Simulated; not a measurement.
# Br4Sc2K2, PBE: a self-consistent calculation at fixed positions

Program: an electronic-structure code (development build), plane waves with its own PAW datasets. The cell is a known structure type with other elements put in, then strained and with its atoms displaced. It was generated, and needn't be a real material.

## Input

Lengths are in Å, energies in eV and positions fractional. Keys for the starting density, mixing and convergence are left out.

```yaml
crystal:
  lattice:
    - [3.578372, 0.056427, -0.045151]
    - [-1.740319, 3.135868, 0.1169]
    - [-0.177577, 0.428361, 14.512832]
  atoms:
    - { symbol: Br, position: [0.330174, 0.656929, 0.08992] }
    - { symbol: Br, position: [0.665649, 0.337394, 0.584242] }
    - { symbol: Br, position: [0.338961, 0.661101, 0.417641] }
    - { symbol: Br, position: [0.680212, 0.337075, 0.916996] }
    - { symbol: Sc, position: [0.009466, 0.010982, 0.999373] }
    - { symbol: Sc, position: [0.00781, 0.982955, 0.499668] }
    - { symbol: K, position: [0.652958, 0.320518, 0.248192] }
    - { symbol: K, position: [0.328115, 0.656168, 0.751723] }
kpoints:
  mp_grid: { grid: [6, 6, 2], shift: [0.0, 0.5, 0.0] }
magnetization:
  spin_polarized: false
scf:
  occupations: { method: methfessel_paxton, width: 0.0496 }
  lower_state_search: "off"
hamiltonian:
  pseudopotentials: { kind: paw }
  xc: pbe
basis:
  ecutwfc: 420
```

## Result

- Free energy: -18482.5672 eV per cell, -2310.3209 eV per atom (its zero depends on the PAW datasets)
- Energy extrapolated to zero smearing: -18482.5671 eV per cell
- Valence electrons: 68
- k-points at the start of the run: 36
- Spin: not polarised

Electrons near each atom are the smooth valence density's integral over a sphere (radii in Å: Br 1.40, Sc 1.40, K 1.40). The spheres may overlap, only waves up to 11 Å⁻¹ are summed, and the values aren't ionic charges.

| Atom | Electrons |
|---|---|
| Br 1 | 6.45 |
| Br 2 | 6.50 |
| Br 3 | 6.51 |
| Br 4 | 6.52 |
| Sc 5 | 10.47 |
| Sc 6 | 10.53 |
| K 7 | 7.93 |
| K 8 | 7.93 |

Long-wave Fourier components of the smooth valence density, as its integral over the cell times exp(-iG·r), in electrons:

| h k l | d, Å | Re | Im |
|---|---|---|---|
| 0 0 1 | 14.490 | 0.05 | -0.16 |
| 0 0 2 | 7.245 | 15.5 | -0.20 |
| 0 0 3 | 4.830 | -1.06 | 0.09 |
| 0 0 4 | 3.623 | 18.3 | 0.66 |
| 0 1 0 | 3.159 | 1.65 | -0.20 |
| 1 0 0 | 3.156 | 1.96 | -0.93 |
| 0 1 1 | 3.125 | -3.73 | -1.86 |
| 1 0 1 | 3.088 | 3.65 | 0.75 |
| 1 0 -1 | 3.079 | -3.05 | -0.67 |
| 1 -1 0 | 3.070 | 2.46 | -0.69 |
| 0 1 -1 | 3.049 | 3.63 | -0.77 |
| 1 -1 -1 | 3.035 | 3.42 | 1.11 |
| 1 -1 1 | 2.972 | -3.88 | 1.09 |
| 0 1 2 | 2.961 | 14.7 | 0.66 |

This state isn't known to be the ground state.
